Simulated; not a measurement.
# Ba2O6NaOs, PBE: a self-consistent calculation at fixed positions

Program: an electronic-structure code (development build), plane waves with its own PAW datasets. The cell is strained, with displaced atoms. It was generated, and needn't be a real material.

## Input

Lengths are in Å, energies in eV and positions fractional. Keys for the starting density, mixing and convergence are left out.

```yaml
crystal:
  lattice:
    - [0.031814, 4.171941, 4.224176]
    - [4.133752, -0.056546, 4.312536]
    - [4.138674, 4.265223, -0.061468]
  atoms:
    - { symbol: Ba, position: [0.26823, 0.241599, 0.246917] }
    - { symbol: Ba, position: [0.745172, 0.773705, 0.731568] }
    - { symbol: O, position: [0.773291, 0.231947, 0.220503] }
    - { symbol: O, position: [0.242589, 0.774129, 0.188715] }
    - { symbol: O, position: [0.235469, 0.781922, 0.762298] }
    - { symbol: O, position: [0.757578, 0.246394, 0.771745] }
    - { symbol: O, position: [0.206196, 0.241998, 0.770496] }
    - { symbol: O, position: [0.771625, 0.777243, 0.216596] }
    - { symbol: Na, position: [0.481723, 0.495657, 0.506028] }
    - { symbol: Os, position: [0.99812, 0.982432, 0.006657] }
kpoints:
  mp_grid: { grid: [4, 4, 4], shift: [0.5, 0.0, 0.0] }
magnetization:
  spin_polarized: false
scf:
  occupations: { method: cold, width: 0.0913 }
  lower_state_search: "off"
hamiltonian:
  pseudopotentials: { kind: paw }
  xc: pbe
basis:
  ecutwfc: 420
```

## Result

- Free energy: -28179.2449 eV per cell, -2817.9245 eV per atom (its zero depends on the PAW datasets)
- Energy extrapolated to zero smearing: -28179.2414 eV per cell
- Valence electrons: 81
- k-points at the start of the run: 32
- Spin: not polarised

Electrons near each atom are the smooth valence density's integral over a sphere (radii in Å: Ba 1.40, O 0.95, Na 1.40, Os 1.40). The spheres may overlap, only waves up to 11 Å⁻¹ are summed, and the values aren't ionic charges.

| Atom | Electrons |
|---|---|
| Ba 1 | 7.33 |
| Ba 2 | 7.33 |
| O 3 | 5.66 |
| O 4 | 5.73 |
| O 5 | 5.71 |
| O 6 | 5.61 |
| O 7 | 5.62 |
| O 8 | 5.69 |
| Na 9 | 8.55 |
| Os 10 | 16.01 |

Long-wave Fourier components of the smooth valence density, as the integral over the cell of the density times exp(-iG·r), in electrons:

| h k l | d, Å | Re | Im |
|---|---|---|---|
| 0 0 1 | 4.932 | 10.0 | 0.38 |
| 0 1 0 | 4.924 | 9.59 | 0.67 |
| 1 1 1 | 4.842 | 10.5 | 0.33 |
| 1 0 0 | 4.792 | 7.57 | -0.55 |
| 1 1 0 | 4.297 | 18.8 | 1.94 |
| 1 0 1 | 4.245 | 19.0 | 0.16 |
| 0 1 1 | 4.120 | 18.7 | 0.77 |
| 0 1 -1 | 3.074 | 14.5 | 2.61 |
| 1 2 1 | 2.984 | 13.6 | 2.62 |
| 1 1 2 | 2.970 | 14.5 | 0.12 |
| 2 1 1 | 2.968 | 13.7 | -0.11 |
| 1 0 -1 | 2.964 | 13.6 | 0.12 |
| 1 -1 0 | 2.943 | 13.1 | 0.22 |
| 1 2 0 | 2.606 | -0.29 | 0.72 |

This state isn't known to be the ground state.
